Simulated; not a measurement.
# Cs2Te2Au2, PBE with spin-orbit coupling: a self-consistent calculation at fixed positions

Program: an electronic-structure code (development build), plane waves with its own PAW datasets. The cell is a known structure type with other elements put in, at an estimated volume. It was generated, and needn't be a real material.

## Input

Lengths are in Å, energies in eV and positions fractional. Keys for the starting density, mixing and convergence are left out.

```yaml
crystal:
  lattice:
    - [4.748737, 0.0, 0.0]
    - [-2.374369, 4.112529, 0.0]
    - [0.0, 0.0, 10.526033]
  atoms:
    - { symbol: Cs, position: [0.0, 0.0, 0.0] }
    - { symbol: Cs, position: [0.0, 0.0, 0.5] }
    - { symbol: Te, position: [0.3333, 0.6667, 0.75] }
    - { symbol: Te, position: [0.6666, 0.3333, 0.25] }
    - { symbol: Au, position: [0.3333, 0.6667, 0.25] }
    - { symbol: Au, position: [0.6666, 0.3333, 0.75] }
kpoints:
  mp_grid: { grid: [5, 5, 2], shift: [0.0, 0.0, 0.0] }
magnetization:
  noncollinear: true
  spin_orbit: true
scf:
  occupations: { method: fermi_dirac }
hamiltonian:
  pseudopotentials: { kind: paw_fr }
  xc: pbe
basis:
  ecutwfc: 420
```

## Result

- Free energy: -51692.8461 eV per cell, -8615.4744 eV per atom (its zero depends on the PAW datasets)
- Energy extrapolated to zero smearing: -51692.8350 eV per cell
- Valence electrons: 88
- k-points at the start of the run: 18
- Spin: spinor wavefunctions, with every site's spin moment under 0.01 μB

Electrons near each atom are the smooth valence density's integral over a sphere (radii in Å: Cs 1.40, Te 1.40, Au 1.40). The spheres may overlap, only waves up to 11 Å⁻¹ are summed, and the values aren't ionic charges.

| Atom | Electrons |
|---|---|
| Cs 1 | 6.71 |
| Cs 2 | 6.71 |
| Te 3 | 14.16 |
| Te 4 | 14.16 |
| Au 5 | 17.85 |
| Au 6 | 17.85 |

Long-wave Fourier components of the smooth valence density, as the integral over the cell of the density times exp(-iG·r), in electrons:

| h k l | d, Å | Re | Im |
|---|---|---|---|
| 0 0 2 | 5.263 | -46.5 | 0.00 |
| 0 1 0 | 4.112 | -16.6 | 0.00 |
| 1 0 0 | 4.112 | -16.7 | -0.01 |
| 1 -1 0 | 4.112 | -16.7 | -0.01 |
| 0 1 1 | 3.830 | 4.65 | 0.00 |
| 0 1 -1 | 3.830 | -4.65 | 0.00 |
| 1 0 1 | 3.830 | -4.65 | 0.00 |
| 1 0 -1 | 3.830 | 4.65 | 0.00 |
| 1 -1 1 | 3.830 | 4.65 | 0.00 |
| 1 -1 -1 | 3.830 | -4.65 | 0.00 |
| 0 1 2 | 3.240 | 29.4 | 0.00 |
| 0 1 -2 | 3.240 | 29.4 | 0.00 |
| 1 0 2 | 3.240 | 29.4 | 0.01 |
| 1 0 -2 | 3.240 | 29.4 | 0.01 |

This state isn't known to be the ground state.
